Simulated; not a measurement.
# Hg4Cl4, PBE: a self-consistent calculation at fixed positions

Program: an electronic-structure code (development build), plane waves with its own PAW datasets. The cell is a known structure type with other elements put in, at an estimated volume. It was generated, and needn't be a real material.

## Input

Lengths are in Å, energies in eV and positions fractional. Keys for the starting density, mixing and convergence are left out.

```yaml
crystal:
  lattice:
    - [4.551603, 0.0, 0.0]
    - [0.0, 4.551603, 0.0]
    - [0.0, 0.0, 10.861337]
  atoms:
    - { symbol: Hg, position: [0.0, 0.0, 0.116] }
    - { symbol: Hg, position: [0.5, 0.5, 0.616] }
    - { symbol: Hg, position: [0.5, 0.5, 0.384] }
    - { symbol: Hg, position: [0.0, 0.0, 0.884] }
    - { symbol: Cl, position: [0.0, 0.0, 0.347] }
    - { symbol: Cl, position: [0.5, 0.5, 0.847] }
    - { symbol: Cl, position: [0.5, 0.5, 0.153] }
    - { symbol: Cl, position: [0.0, 0.0, 0.653] }
kpoints:
  mp_grid: { grid: [4, 4, 2], shift: [0.5, 0.5, 0.0] }
magnetization:
  spin_polarized: false
scf:
  occupations: { method: methfessel_paxton, width: 0.0165 }
  lower_state_search: "off"
hamiltonian:
  pseudopotentials: { kind: paw }
  xc: pbe
basis:
  ecutwfc: 420
```

## Result

- Free energy: -59576.0992 eV per cell, -7447.0124 eV per atom (its zero depends on the PAW datasets)
- Energy extrapolated to zero smearing: -59576.0992 eV per cell
- Valence electrons: 108
- k-points at the start of the run: 6
- Spin: not polarised

Electrons near each atom are the smooth valence density's integral over a sphere (radii in Å: Hg 1.40, Cl 1.28). The spheres may overlap, only waves up to 11 Å⁻¹ are summed, and the values aren't ionic charges.

| Atom | Electrons |
|---|---|
| Hg 1 | 18.53 |
| Hg 2 | 18.53 |
| Hg 3 | 18.53 |
| Hg 4 | 18.53 |
| Cl 5 | 6.16 |
| Cl 6 | 6.16 |
| Cl 7 | 6.16 |
| Cl 8 | 6.16 |

Long-wave Fourier components of the smooth valence density, as its integral over the cell times exp(-iG·r), in electrons:

| h k l | d, Å | Re | Im |
|---|---|---|---|
| 0 1 1 | 4.198 | 34.8 | 0.00 |
| 0 1 -1 | 4.198 | 34.8 | 0.00 |
| 1 0 1 | 4.198 | 34.8 | 0.00 |
| 1 0 -1 | 4.198 | 34.8 | 0.00 |
| 1 1 0 | 3.219 | 68.1 | 0.00 |
| 1 -1 0 | 3.219 | 68.1 | 0.00 |
| 0 1 3 | 2.833 | -14.7 | 0.00 |
| 0 1 -3 | 2.833 | -14.7 | 0.00 |
| 1 0 3 | 2.833 | -14.7 | 0.00 |
| 1 0 -3 | 2.833 | -14.7 | 0.00 |
| 1 1 2 | 2.769 | 1.16 | 0.00 |
| 1 1 -2 | 2.769 | 1.16 | 0.00 |
| 1 -1 2 | 2.769 | 1.16 | 0.00 |
| 1 -1 -2 | 2.769 | 1.16 | 0.00 |

This state isn't known to be the ground state.
